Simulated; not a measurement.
# Li4Zn2Sn2Se8, PBE: a self-consistent calculation at fixed positions

Program: an electronic-structure code (development build), plane waves with its own PAW datasets. The cell is a slab in vacuum. It was generated, and needn't be a real material.

## Input

Lengths are in Å, energies in eV and positions fractional. Keys for the starting density, mixing and convergence are left out.

```yaml
crystal:
  lattice:
    - [6.709879, 0.0, 0.0]
    - [0.055419, 7.049448, 0.0]
    - [0.0, 0.0, 19.583953]
  atoms:
    - { symbol: Li, position: [0.363139, 0.155348, 0.385406] }
    - { symbol: Li, position: [0.876255, 0.833669, 0.164733] }
    - { symbol: Li, position: [0.362857, 0.656342, 0.269391] }
    - { symbol: Li, position: [0.861783, 0.329814, 0.050268] }
    - { symbol: Zn, position: [0.37384, 0.677944, 0.058149] }
    - { symbol: Zn, position: [0.857117, 0.32253, 0.273897] }
    - { symbol: Sn, position: [0.855066, 0.830048, 0.385198] }
    - { symbol: Sn, position: [0.36326, 0.172803, 0.165747] }
    - { symbol: Se, position: [0.476718, 0.812948, 0.381831] }
    - { symbol: Se, position: [0.990611, 0.176918, 0.167067] }
    - { symbol: Se, position: [0.482927, 0.351238, 0.060673] }
    - { symbol: Se, position: [0.985879, 0.655103, 0.272961] }
    - { symbol: Se, position: [0.490316, 0.847212, 0.164116] }
    - { symbol: Se, position: [0.98343, 0.165179, 0.381017] }
    - { symbol: Se, position: [0.989833, 0.666947, 0.058614] }
    - { symbol: Se, position: [0.494219, 0.322611, 0.277149] }
kpoints:
  mp_grid: { grid: [3, 3, 1], shift: [0.0, 0.5, 0.0] }
magnetization:
  spin_polarized: false
scf:
  occupations: { method: fermi_dirac }
  lower_state_search: "off"
hamiltonian:
  pseudopotentials: { kind: paw }
  xc: pbe
basis:
  ecutwfc: 420
```

## Result

- Free energy: -63267.0820 eV per cell, -3954.1926 eV per atom (its zero depends on the PAW datasets)
- Energy extrapolated to zero smearing: -63266.9922 eV per cell
- Valence electrons: 192
- k-points at the start of the run: 5
- Spin: not polarised

Electrons near each atom are the smooth valence density's integral over a sphere (radii in Å: Li 1.40, Zn 1.40, Sn 1.40, Se 1.40). The spheres may overlap, only waves up to 11 Å⁻¹ are summed, and the values aren't ionic charges.

| Atom | Electrons |
|---|---|
| Li 1 | 2.64 |
| Li 2 | 2.79 |
| Li 3 | 2.78 |
| Li 4 | 2.58 |
| Zn 5 | 11.07 |
| Zn 6 | 11.27 |
| Sn 7 | 12.18 |
| Sn 8 | 12.35 |
| Se 9 | 14.96 |
| Se 10 | 15.09 |
| Se 11 | 15.05 |
| Se 12 | 15.00 |
| Se 13 | 15.10 |
| Se 14 | 15.02 |
| Se 15 | 14.90 |
| Se 16 | 15.08 |

Long-wave Fourier components of the smooth valence density, as the integral over the cell of the density times exp(-iG·r), in electrons:

| h k l | d, Å | Re | Im |
|---|---|---|---|
| 0 0 1 | 19.584 | 24.9 | -137 |
| 0 0 2 | 9.792 | -27.9 | -11.0 |
| 0 1 0 | 7.049 | -0.71 | -0.28 |
| 1 0 0 | 6.710 | -0.98 | 0.51 |
| 0 1 1 | 6.633 | -29.2 | -5.94 |
| 0 1 -1 | 6.633 | -13.7 | 1.83 |
| 0 0 3 | 6.528 | 20.4 | -36.0 |
| 1 0 1 | 6.348 | -10.1 | -17.6 |
| 1 0 -1 | 6.348 | -16.3 | -14.5 |
| 0 1 2 | 5.721 | -12.9 | 29.9 |
| 0 1 -2 | 5.721 | 3.18 | 10.8 |
| 1 0 2 | 5.535 | -25.0 | 8.63 |
| 1 0 -2 | 5.535 | 13.4 | -22.8 |
| 0 0 4 | 4.896 | -24.9 | -20.4 |

This state isn't known to be the ground state.
